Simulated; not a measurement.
# Se4Rh2Ir, a composed functional: a self-consistent calculation at fixed positions

Program: an electronic-structure code (development build), plane waves with its own PAW datasets. The cell is a known structure type with other elements put in, then strained and with its atoms displaced. It was generated, and needn't be a real material.

## Input

Lengths are in Å, energies in eV and positions fractional. Keys for the starting density, mixing and convergence are left out.

```yaml
crystal:
  lattice:
    - [0.036664, 3.655284, 0.017731]
    - [6.316202, -1.76576, 0.01768]
    - [3.045281, 0.003121, -5.60723]
  atoms:
    - { symbol: Se, position: [0.124277, 0.235741, 0.527001] }
    - { symbol: Se, position: [0.868211, 0.760882, 0.455833] }
    - { symbol: Se, position: [0.598929, 0.253275, 0.040613] }
    - { symbol: Se, position: [0.363581, 0.737528, 0.967477] }
    - { symbol: Rh, position: [0.722141, 0.468517, 0.276295] }
    - { symbol: Rh, position: [0.268488, 0.537938, 0.718008] }
    - { symbol: Ir, position: [0.000311, 0.999044, 0.996459] }
kpoints:
  mp_grid: { grid: [5, 3, 3], shift: [0.0, 0.0, 0.5] }
magnetization:
  spin_polarized: false
scf:
  occupations: { method: fermi_dirac }
  lower_state_search: "off"
hamiltonian:
  pseudopotentials: { kind: paw }
  xc: { exchange: rpbe, correlation: pbe }
basis:
  ecutwfc: 420
```

## Result

- Free energy: -46671.2783 eV per cell, -6667.3255 eV per atom (its zero depends on the PAW datasets)
- Energy extrapolated to zero smearing: -46671.2103 eV per cell
- Valence electrons: 115
- k-points at the start of the run: 23
- Spin: not polarised

Electrons near each atom are the smooth valence density's integral over a sphere (radii in Å: Se 1.40, Rh 1.40, Ir 1.40). The spheres may overlap, only waves up to 11 Å⁻¹ are summed, and the values aren't ionic charges.

| Atom | Electrons |
|---|---|
| Se 1 | 15.11 |
| Se 2 | 15.14 |
| Se 3 | 15.17 |
| Se 4 | 15.21 |
| Rh 5 | 16.43 |
| Rh 6 | 16.34 |
| Ir 7 | 16.06 |

Long-wave Fourier components of the smooth valence density, as its integral over the cell times exp(-iG·r), in electrons:

| h k l | d, Å | Re | Im |
|---|---|---|---|
| 0 0 1 | 5.620 | 8.99 | -1.94 |
| 0 1 0 | 5.578 | -13.5 | 0.65 |
| 0 1 1 | 5.457 | 9.55 | 0.64 |
| 1 0 0 | 3.496 | 6.85 | -1.79 |
| 1 -1 0 | 3.451 | 12.7 | -1.28 |
| 0 1 -1 | 3.261 | 17.0 | 0.00 |
| 0 1 2 | 3.188 | 13.8 | 0.15 |
| 1 0 1 | 3.173 | 8.62 | -0.81 |
| 1 -1 -1 | 3.168 | 9.06 | -0.19 |
| 0 2 1 | 3.166 | 17.2 | 1.21 |
| 0 0 2 | 2.810 | 27.6 | 0.81 |
| 1 0 -1 | 2.799 | -44.9 | -2.49 |
| 0 2 0 | 2.789 | -13.4 | -2.25 |
| 1 1 1 | 2.761 | 23.4 | 3.29 |

This state isn't known to be the ground state.
